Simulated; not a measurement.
# Cs2PdCl4, a composed functional: a self-consistent calculation at fixed positions

Program: an electronic-structure code (development build), plane waves with its own PAW datasets. The cell matches entry 1532216 of the Crystallography Open Database, at 1.040 times its volume per atom.

## Input

Lengths are in Å, energies in eV and positions fractional. Keys for the starting density, mixing and convergence are left out.

```yaml
crystal:
  lattice:
    - [7.514584, 0.0, 0.0]
    - [0.0, 7.514584, 0.0]
    - [0.0, 0.0, 4.74153]
  atoms:
    - { symbol: Cs, position: [0.0, 0.5, 0.5] }
    - { symbol: Cs, position: [0.5, 0.0, 0.5] }
    - { symbol: Pd, position: [0.0, 0.0, 0.0] }
    - { symbol: Cl, position: [0.221, 0.221, 0.0] }
    - { symbol: Cl, position: [0.779, 0.221, 0.0] }
    - { symbol: Cl, position: [0.779, 0.779, 0.0] }
    - { symbol: Cl, position: [0.221, 0.779, 0.0] }
kpoints:
  mp_grid: { grid: [3, 3, 4], shift: [0.5, 0.5, 0.5] }
magnetization:
  spin_polarized: false
scf:
  occupations: { method: fermi_dirac }
  lower_state_search: "off"
hamiltonian:
  pseudopotentials: { kind: paw }
  xc: { exchange: r2scan, correlation: pbesol }
basis:
  ecutwfc: 500
```

## Result

- Free energy: -22743.8875 eV per cell, -3249.1268 eV per atom (its zero depends on the PAW datasets)
- Energy extrapolated to zero smearing: -22743.8874 eV per cell
- Valence electrons: 64
- k-points at the start of the run: 6
- Spin: not polarised

Electrons near each atom are the smooth valence density's integral over a sphere (radii in Å: Cs 1.40, Pd 1.40, Cl 1.28). The spheres may overlap, only waves up to 11 Å⁻¹ are summed, and the values aren't ionic charges.

| Atom | Electrons |
|---|---|
| Cs 1 | 6.69 |
| Cs 2 | 6.69 |
| Pd 3 | 17.27 |
| Cl 4 | 6.26 |
| Cl 5 | 6.26 |
| Cl 6 | 6.26 |
| Cl 7 | 6.26 |

Long-wave Fourier components of the smooth valence density, as its integral over the cell times exp(-iG·r), in electrons:

| h k l | d, Å | Re | Im |
|---|---|---|---|
| 0 1 0 | 7.515 | 21.2 | 0.00 |
| 1 0 0 | 7.515 | 21.2 | 0.00 |
| 1 1 0 | 5.314 | 3.94 | 0.00 |
| 1 -1 0 | 5.314 | 3.94 | 0.00 |
| 0 0 1 | 4.742 | 25.5 | 0.00 |
| 0 1 1 | 4.010 | 17.3 | 0.00 |
| 0 1 -1 | 4.010 | 17.3 | 0.00 |
| 1 0 1 | 4.010 | 17.3 | 0.00 |
| 1 0 -1 | 4.010 | 17.3 | 0.00 |
| 0 2 0 | 3.757 | 4.89 | 0.00 |
| 2 0 0 | 3.757 | 4.89 | 0.00 |
| 1 1 1 | 3.538 | 21.4 | 0.00 |
| 1 1 -1 | 3.538 | 21.4 | 0.00 |
| 1 -1 1 | 3.538 | 21.4 | 0.00 |

This state isn't known to be the ground state.
